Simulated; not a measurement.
# CrN, B3LYP: a self-consistent calculation at fixed positions

Program: an electronic-structure code (development build), plane waves with its own PAW datasets. The cell is a known structure type with other elements put in, at an estimated volume. It was generated, and needn't be a real material.

## Input

Lengths are in Å, energies in eV and positions fractional. Keys for the starting density, mixing and convergence are left out.

```yaml
crystal:
  lattice:
    - [0.0, 2.086576, 2.086576]
    - [2.086576, 0.0, 2.086576]
    - [2.086576, 2.086576, 0.0]
  atoms:
    - { symbol: Cr, position: [0.5, 0.5, 0.5], spin: 3.0 }
    - { symbol: "N", position: [0.0, 0.0, 0.0] }
kpoints:
  mp_grid: { grid: [5, 5, 5], shift: [0, 0, 0] }
magnetization:
  spin_polarized: true
scf:
  occupations: { method: fermi_dirac }
hamiltonian:
  pseudopotentials: { kind: paw }
  xc: b3lyp
basis:
  ecutwfc: 420
```

## Result

The hybrid ran on the mesh above. Its free energy and density were then corrected to a 7×7×7 mesh, by adding the change that a BLYP run showed between the two meshes.

- Free energy: -3769.8360 eV per cell, -1884.9180 eV per atom (its zero depends on the PAW datasets)
- Valence electrons: 19
- k-points at the start of the run: 10
- Spin: collinear
- Total spin moment of the cell: about 3.0 μB

Electrons near each atom are the smooth valence density's integral over a sphere (radii in Å: Cr 1.40, N 1.02). The spheres may overlap, only waves up to 11 Å⁻¹ are summed, and the values aren't ionic charges. The spin moments are the program's own, from other spheres that don't overlap.

| Atom | Electrons | Spin moment, μB |
|---|---|---|
| Cr 1 | 13.90 | 2.51 |
| N 2 | 5.10 | 0.07 |

Long-wave Fourier components of the smooth valence density, as its integral over the cell times exp(-iG·r), in electrons:

| h k l | d, Å | Re | Im |
|---|---|---|---|
| 0 0 1 | 2.409 | -5.13 | 0.00 |
| 0 1 0 | 2.409 | -5.13 | 0.00 |
| 1 0 0 | 2.409 | -5.13 | 0.00 |
| 1 1 1 | 2.409 | -5.13 | 0.00 |
| 0 1 1 | 2.087 | 9.22 | 0.00 |
| 1 0 1 | 2.087 | 9.22 | 0.00 |
| 1 1 0 | 2.087 | 9.22 | 0.00 |
| 0 1 -1 | 1.475 | 5.37 | 0.00 |
| 1 0 -1 | 1.475 | 5.37 | 0.00 |
| 1 1 2 | 1.475 | 5.37 | 0.00 |
| 1 2 1 | 1.475 | 5.37 | 0.00 |
| 1 -1 0 | 1.475 | 5.37 | 0.00 |
| 2 1 1 | 1.475 | 5.37 | 0.00 |
| 0 1 2 | 1.258 | -2.63 | 0.00 |

This state isn't known to be the ground state. A hybrid can settle in a wrong state on a partly filled d or f shell, so these values are doubtful.
